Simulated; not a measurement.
# K6Mo3, a composed functional: a self-consistent calculation at fixed positions

Program: an electronic-structure code (development build), plane waves with its own PAW datasets. The cell is a known structure type with other elements put in, at an estimated volume. It was generated, and needn't be a real material.

## Input

Lengths are in Å, energies in eV and positions fractional. Keys for the starting density, mixing and convergence are left out.

```yaml
crystal:
  lattice:
    - [0.0, 3.72591358, 0.0]
    - [3.17926233, -1.86295679, 6.85807972]
    - [6.6738453, 0.0, -6.85807972]
  atoms:
    - { symbol: K, position: [0.9944, 0.9888, 0.6913] }
    - { symbol: K, position: [0.0056, 0.0112, 0.3087] }
    - { symbol: Mo, position: [0.6396, 0.2792, 0.2903] }
    - { symbol: Mo, position: [0.3604, 0.7208, 0.7097] }
    - { symbol: K, position: [0.2972, 0.5944, 0.3765] }
    - { symbol: K, position: [0.7028, 0.4056, 0.6235] }
    - { symbol: Mo, position: [0.0, 0.0, 0.0] }
    - { symbol: K, position: [0.6483, 0.2966, 0.0115] }
    - { symbol: K, position: [0.3517, 0.7034, 0.9885] }
kpoints:
  mp_grid: { grid: [5, 3, 2], shift: [0.0, 0.5, 0.5] }
magnetization:
  spin_polarized: false
scf:
  occupations: { method: fermi_dirac, width: 0.0257 }
  lower_state_search: "off"
hamiltonian:
  pseudopotentials: { kind: paw }
  xc: { exchange: pbe, correlation: pbe }
basis:
  ecutwfc: 420
```

## Result

- Free energy: -24073.9357 eV per cell, -2674.8817 eV per atom (its zero depends on the PAW datasets)
- Energy extrapolated to zero smearing: -24073.9167 eV per cell
- Valence electrons: 96
- k-points at the start of the run: 15
- Spin: not polarised

Electrons near each atom are the smooth valence density's integral over a sphere (radii in Å: K 1.40, Mo 1.40). The spheres may overlap, only waves up to 11 Å⁻¹ are summed, and the values aren't ionic charges.

| Atom | Electrons |
|---|---|
| K 1 | 8.07 |
| K 2 | 8.07 |
| Mo 3 | 12.49 |
| Mo 4 | 12.49 |
| K 5 | 8.02 |
| K 6 | 8.02 |
| Mo 7 | 12.40 |
| K 8 | 8.08 |
| K 9 | 8.08 |

Long-wave Fourier components of the smooth valence density, as its integral over the cell times exp(-iG·r), in electrons:

| h k l | d, Å | Re | Im |
|---|---|---|---|
| 0 0 1 | 8.939 | 5.27 | 0.00 |
| 0 1 0 | 7.061 | 6.10 | 0.00 |
| 0 1 -1 | 6.858 | 32.6 | 0.00 |
| 0 1 1 | 4.774 | -6.29 | 0.00 |
| 0 1 -2 | 4.588 | -1.30 | 0.00 |
| 0 0 2 | 4.470 | -4.42 | 0.00 |
| 0 2 -1 | 3.776 | -1.28 | 0.00 |
| 1 0 0 | 3.603 | -1.31 | 0.00 |
| 1 -1 0 | 3.603 | -1.31 | 0.00 |
| 0 2 0 | 3.531 | -1.69 | 0.00 |
| 1 0 -1 | 3.452 | -2.65 | 0.00 |
| 1 -1 1 | 3.452 | -2.65 | 0.00 |
| 0 2 -2 | 3.429 | -4.10 | 0.00 |
| 0 1 2 | 3.284 | 0.95 | 0.00 |

This state isn't known to be the ground state.
